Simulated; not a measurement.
# O2NaN, a composed functional: a self-consistent calculation at fixed positions

Program: an electronic-structure code (development build), plane waves with its own PAW datasets. The cell is a slab in vacuum. It was generated, and needn't be a real material.

## Input

Lengths are in Å, energies in eV and positions fractional. Keys for the starting density, mixing and convergence are left out.

```yaml
crystal:
  lattice:
    - [3.143121, 0.0, 0.0]
    - [-1.161079, 5.432751, 0.0]
    - [0.0, 0.0, 18.81436651]
  atoms:
    - { symbol: O, position: [0.495129, 0.260785, 0.52043508] }
    - { symbol: O, position: [0.244684, 0.846946, 0.45178242] }
    - { symbol: Na, position: [0.188677, 0.576184, 0.54821758] }
    - { symbol: "N", position: [0.831527, 0.002881, 0.49192566] }
kpoints:
  mp_grid: { grid: [6, 4, 1], shift: [0.5, 0.0, 0.0] }
magnetization:
  spin_polarized: false
scf:
  occupations: { method: fermi_dirac }
  lower_state_search: "off"
hamiltonian:
  pseudopotentials: { kind: paw }
  xc: { exchange: r2scan, correlation: pbe }
efield:
  axis: 3
  dipole_correction: true
basis:
  ecutwfc: 500
```

## Result

- Free energy: -2999.0925 eV per cell, -749.7731 eV per atom (its zero depends on the PAW datasets)
- Energy extrapolated to zero smearing: -2999.0549 eV per cell
- Valence electrons: 26
- k-points at the start of the run: 12
- Spin: not polarised

Electrons near each atom are the smooth valence density's integral over a sphere (radii in Å: O 0.95, Na 1.40, N 1.02). The spheres may overlap, only waves up to 11 Å⁻¹ are summed, and the values aren't ionic charges.

| Atom | Electrons |
|---|---|
| O 1 | 5.34 |
| O 2 | 5.27 |
| Na 3 | 8.27 |
| N 4 | 4.06 |

Long-wave Fourier components of the smooth valence density, as its integral over the cell times exp(-iG·r), in electrons:

| h k l | d, Å | Re | Im |
|---|---|---|---|
| 0 0 1 | 18.814 | -25.0 | 1.25 |
| 0 0 2 | 9.407 | 22.3 | -2.42 |
| 0 0 3 | 6.271 | -18.2 | 3.42 |
| 0 1 0 | 5.433 | 0.10 | 2.32 |
| 0 1 1 | 5.220 | 0.83 | -5.20 |
| 0 1 -1 | 5.220 | -1.27 | 1.17 |
| 0 1 2 | 4.705 | -1.38 | 7.10 |
| 0 1 -2 | 4.705 | 2.53 | -4.83 |
| 0 0 4 | 4.704 | 13.3 | -4.17 |
| 0 1 3 | 4.106 | 1.51 | -7.87 |
| 0 1 -3 | 4.106 | -3.74 | 8.19 |
| 0 0 5 | 3.763 | -8.21 | 4.62 |
| 0 1 4 | 3.556 | -1.22 | 7.53 |
| 0 1 -4 | 3.556 | 4.82 | -10.8 |

This state isn't known to be the ground state.
